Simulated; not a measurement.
# Cd2Cu2F8, PBE: a self-consistent calculation at fixed positions

Program: an electronic-structure code (development build), plane waves with its own PAW datasets. The cell is a slab in vacuum. It was generated, and needn't be a real material.

## Input

Lengths are in Å, energies in eV and positions fractional. Keys for the starting density, mixing and convergence are left out.

```yaml
crystal:
  lattice:
    - [7.580533, 0.0, 0.0]
    - [0.183508, -6.418346, 0.0]
    - [0.0, 0.0, 14.997222]
  atoms:
    - { symbol: Cd, position: [0.813629, 0.568561, 0.040598] }
    - { symbol: Cd, position: [0.373969, 0.529896, 0.026477] }
    - { symbol: Cu, position: [0.609869, 0.053166, 0.042324], spin: 1.0 }
    - { symbol: Cu, position: [0.068348, 0.067914, 0.036132], spin: 1.0 }
    - { symbol: F, position: [0.769359, 0.938411, 0.086355] }
    - { symbol: F, position: [0.092154, 0.765576, 0.021171] }
    - { symbol: F, position: [0.388232, 0.90694, 0.089809] }
    - { symbol: F, position: [0.086042, 0.080727, 0.144606] }
    - { symbol: F, position: [0.107953, 0.338188, 0.047885] }
    - { symbol: F, position: [0.923822, 0.582517, 0.179582] }
    - { symbol: F, position: [0.576162, 0.457553, 0.118162] }
    - { symbol: F, position: [0.29475, 0.584016, 0.186015] }
kpoints:
  mp_grid: { grid: [3, 3, 1], shift: [0.0, 0.5, 0.0] }
magnetization:
  spin_polarized: true
scf:
  occupations: { method: fermi_dirac, width: 0.0216 }
hamiltonian:
  pseudopotentials: { kind: paw }
  xc: pbe
basis:
  ecutwfc: 420
```

## Result

- Free energy: -36212.9519 eV per cell, -3017.7460 eV per atom (its zero depends on the PAW datasets)
- Energy extrapolated to zero smearing: -36212.9439 eV per cell
- Valence electrons: 134
- k-points at the start of the run: 5
- Spin: collinear
- Total spin moment of the cell: about 2.0 μB

Electrons near each atom are the smooth valence density's integral over a sphere (radii in Å: Cd 1.40, Cu 1.40, F 0.96). The spheres may overlap, only waves up to 11 Å⁻¹ are summed, and the values aren't ionic charges. The spin moments are the program's own, from other spheres that don't overlap.

| Atom | Electrons | Spin moment, μB |
|---|---|---|
| Cd 1 | 18.41 | -0.01 |
| Cd 2 | 18.43 | -0.01 |
| Cu 3 | 19.58 | 0.23 |
| Cu 4 | 19.69 | 0.50 |
| F 5 | 6.88 | 0.05 |
| F 6 | 6.63 | 0.02 |
| F 7 | 6.57 | 0.06 |
| F 8 | 6.72 | 0.26 |
| F 9 | 6.68 | 0.05 |
| F 10 | 6.49 | 0.29 |
| F 11 | 6.59 | -0.01 |
| F 12 | 6.40 | 0.57 |

Long-wave Fourier components of the smooth valence density, as its integral over the cell times exp(-iG·r), in electrons:

| h k l | d, Å | Re | Im |
|---|---|---|---|
| 0 0 1 | 14.997 | 115 | -51.0 |
| 1 0 0 | 7.577 | 7.42 | -1.71 |
| 0 0 2 | 7.499 | 72.6 | -73.3 |
| 1 0 1 | 6.763 | 3.69 | -3.56 |
| 1 0 -1 | 6.763 | 5.87 | 4.30 |
| 0 1 0 | 6.418 | -4.43 | 6.78 |
| 0 1 1 | 5.901 | 4.31 | 7.88 |
| 0 1 -1 | 5.901 | -3.85 | -0.30 |
| 1 0 2 | 5.330 | 2.70 | 0.36 |
| 1 0 -2 | 5.330 | -1.88 | 5.94 |
| 0 0 3 | 4.999 | 38.4 | -66.6 |
| 1 1 0 | 4.968 | 5.86 | 0.54 |
| 0 1 2 | 4.876 | 9.62 | -2.47 |
| 0 1 -2 | 4.876 | 4.40 | 0.12 |

This state isn't known to be the ground state.
